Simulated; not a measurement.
# Mg2Cr4O8, r2SCAN: a self-consistent calculation at fixed positions

Program: an electronic-structure code (development build), plane waves with its own PAW datasets. The cell is strained, with displaced atoms. It was generated, and needn't be a real material.

## Input

Lengths are in Å, energies in eV and positions fractional. Keys for the starting density, mixing and convergence are left out.

```yaml
crystal:
  lattice:
    - [-0.00777, 4.171569, 4.187509]
    - [4.157911, 0.003212, 4.176527]
    - [4.147912, 4.150588, 0.013212]
  atoms:
    - { symbol: Mg, position: [0.14972, 0.136327, 0.116818] }
    - { symbol: Mg, position: [0.868077, 0.884183, 0.890561] }
    - { symbol: Cr, position: [0.504539, 0.494223, 0.508313] }
    - { symbol: Cr, position: [0.015881, 0.470273, 0.53387] }
    - { symbol: Cr, position: [0.497707, 0.466374, 0.020696] }
    - { symbol: Cr, position: [0.496008, 0.020859, 0.489323] }
    - { symbol: O, position: [0.268423, 0.248592, 0.255553] }
    - { symbol: O, position: [0.280117, 0.727105, 0.797602] }
    - { symbol: O, position: [0.282793, 0.264758, 0.706156] }
    - { symbol: O, position: [0.717773, 0.322368, 0.75013] }
    - { symbol: O, position: [0.667869, 0.304386, 0.261331] }
    - { symbol: O, position: [0.726007, 0.717845, 0.766649] }
    - { symbol: O, position: [0.221482, 0.716162, 0.258915] }
    - { symbol: O, position: [0.777665, 0.721503, 0.284155] }
kpoints:
  mp_grid: { grid: [4, 4, 4], shift: [0.5, 0.0, 0.0] }
magnetization:
  spin_polarized: false
scf:
  occupations: { method: gaussian, width: 0.0814 }
  lower_state_search: "off"
hamiltonian:
  pseudopotentials: { kind: paw }
  xc: r2scan
basis:
  ecutwfc: 500
```

## Result

- Free energy: -21936.3884 eV per cell, -1566.8849 eV per atom (its zero depends on the PAW datasets)
- Energy extrapolated to zero smearing: -21936.3609 eV per cell
- Valence electrons: 124
- k-points at the start of the run: 32
- Spin: not polarised

Electrons near each atom are the smooth valence density's integral over a sphere (radii in Å: Mg 1.40, Cr 1.40, O 0.95). The spheres may overlap, only waves up to 11 Å⁻¹ are summed, and the values aren't ionic charges.

| Atom | Electrons |
|---|---|
| Mg 1 | 9.80 |
| Mg 2 | 9.58 |
| Cr 3 | 14.21 |
| Cr 4 | 14.44 |
| Cr 5 | 15.50 |
| Cr 6 | 14.10 |
| O 7 | 5.89 |
| O 8 | 5.77 |
| O 9 | 5.90 |
| O 10 | 5.90 |
| O 11 | 5.90 |
| O 12 | 5.74 |
| O 13 | 5.75 |
| O 14 | 5.75 |

Long-wave Fourier components of the smooth valence density, as the integral over the cell of the density times exp(-iG·r), in electrons:

| h k l | d, Å | Re | Im |
|---|---|---|---|
| 1 0 0 | 4.823 | -18.1 | -2.55 |
| 1 1 1 | 4.811 | 19.7 | 1.34 |
| 0 1 0 | 4.806 | -19.8 | -6.50 |
| 0 0 1 | 4.791 | -11.7 | 0.12 |
| 1 1 0 | 4.175 | -2.05 | 4.62 |
| 1 0 1 | 4.159 | -1.10 | 1.82 |
| 0 1 1 | 4.157 | 1.00 | 1.12 |
| 2 1 1 | 2.955 | -14.7 | 0.80 |
| 1 2 1 | 2.947 | -15.1 | 1.29 |
| 1 -1 0 | 2.946 | 16.7 | -8.59 |
| 1 0 -1 | 2.945 | 15.0 | -1.35 |
| 0 1 -1 | 2.938 | 14.3 | 5.59 |
| 1 1 2 | 2.934 | -12.7 | 5.50 |
| 2 1 0 | 2.521 | -24.3 | -0.59 |

This state isn't known to be the ground state. Spin polarisation was switched off, and a magnetic state may lie much lower.
